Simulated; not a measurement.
# Ho2SO6, BLYP +U: a self-consistent calculation at fixed positions

Program: an electronic-structure code (development build), plane waves with its own PAW datasets. The cell is a known structure type with other elements put in, at an estimated volume. It was generated, and needn't be a real material.

## Input

Lengths are in Å, energies in eV and positions fractional. Keys for the starting density, mixing and convergence are left out.

```yaml
crystal:
  lattice:
    - [0.0, 4.136405, 0.0]
    - [4.035133, 0.0, 0.0]
    - [2.017566, 2.068203, -6.53714]
  atoms:
    - { symbol: Ho, position: [0.66854, 0.16854, 0.66292], spin: 4.0 }
    - { symbol: Ho, position: [0.33146, 0.83146, 0.33708], spin: -4.0 }
    - { symbol: S, position: [0.0, 0.5, 0.0] }
    - { symbol: O, position: [0.269, 0.3791, 0.8868] }
    - { symbol: O, position: [0.8442, 0.7341, 0.8868] }
    - { symbol: O, position: [0.731, 0.2659, 0.1132] }
    - { symbol: O, position: [0.1558, 0.6209, 0.1132] }
    - { symbol: O, position: [0.2421, 0.2421, 0.5158] }
    - { symbol: O, position: [0.7579, 0.7579, 0.4842] }
kpoints:
  mp_grid: { grid: [5, 5, 3], shift: [0.0, 0.5, 0.0] }
magnetization:
  spin_polarized: true
scf:
  occupations: { method: gaussian, width: 0.177 }
hamiltonian:
  pseudopotentials: { kind: paw }
  xc: blyp
  hubbard:
    projectors: all-electron-ortho-atomic
    sites: [{ species: Ho, l: f, u_eff: 3.14 }]
    double_counting: amf
basis:
  ecutwfc: 420
```

## Result

- Free energy: -27015.3486 eV per cell, -3001.7054 eV per atom (its zero depends on the PAW datasets)
- Energy extrapolated to zero smearing: -27015.3486 eV per cell
- Valence electrons: 84
- k-points at the start of the run: 38
- Spin: collinear
- Total spin moment of the cell: about 0.0 μB

Electrons near each atom are the smooth valence density's integral over a sphere (radii in Å: Ho 1.40, S 1.32, O 0.95). The spheres may overlap, only waves up to 11 Å⁻¹ are summed, and the values aren't ionic charges. The spin moments are the program's own, from other spheres that don't overlap.

| Atom | Electrons | Spin moment, μB |
|---|---|---|
| Ho 1 | 18.83 | 3.91 |
| Ho 2 | 18.83 | -3.91 |
| S 3 | 13.06 | 0.00 |
| O 4 | 6.23 | 0.00 |
| O 5 | 6.23 | 0.00 |
| O 6 | 6.23 | 0.00 |
| O 7 | 6.23 | 0.00 |
| O 8 | 5.73 | 0.00 |
| O 9 | 5.73 | 0.00 |

Long-wave Fourier components of the smooth valence density, as the integral over the cell of the density times exp(-iG·r), in electrons:

| h k l | d, Å | Re | Im |
|---|---|---|---|
| 0 0 1 | 6.537 | -8.82 | 0.00 |
| 1 0 1 | 3.944 | -6.96 | 0.00 |
| 1 0 0 | 3.944 | -6.96 | 0.00 |
| 0 1 0 | 3.856 | 4.02 | 0.00 |
| 0 1 1 | 3.856 | 4.02 | 0.00 |
| 0 0 2 | 3.269 | 1.95 | 0.00 |
| 1 0 2 | 3.000 | 29.8 | 0.00 |
| 1 0 -1 | 3.000 | 29.8 | 0.00 |
| 0 1 2 | 2.961 | -34.1 | 0.00 |
| 0 1 -1 | 2.961 | -34.1 | 0.00 |
| 1 1 1 | 2.888 | -21.0 | 0.00 |
| 1 -1 0 | 2.888 | -21.0 | 0.00 |
| 1 1 0 | 2.642 | 1.31 | 9.66 |
| 1 1 2 | 2.642 | 1.31 | -9.66 |

This state isn't known to be the ground state. An open f shell has many self-consistent states, and a run often ends in a higher one.
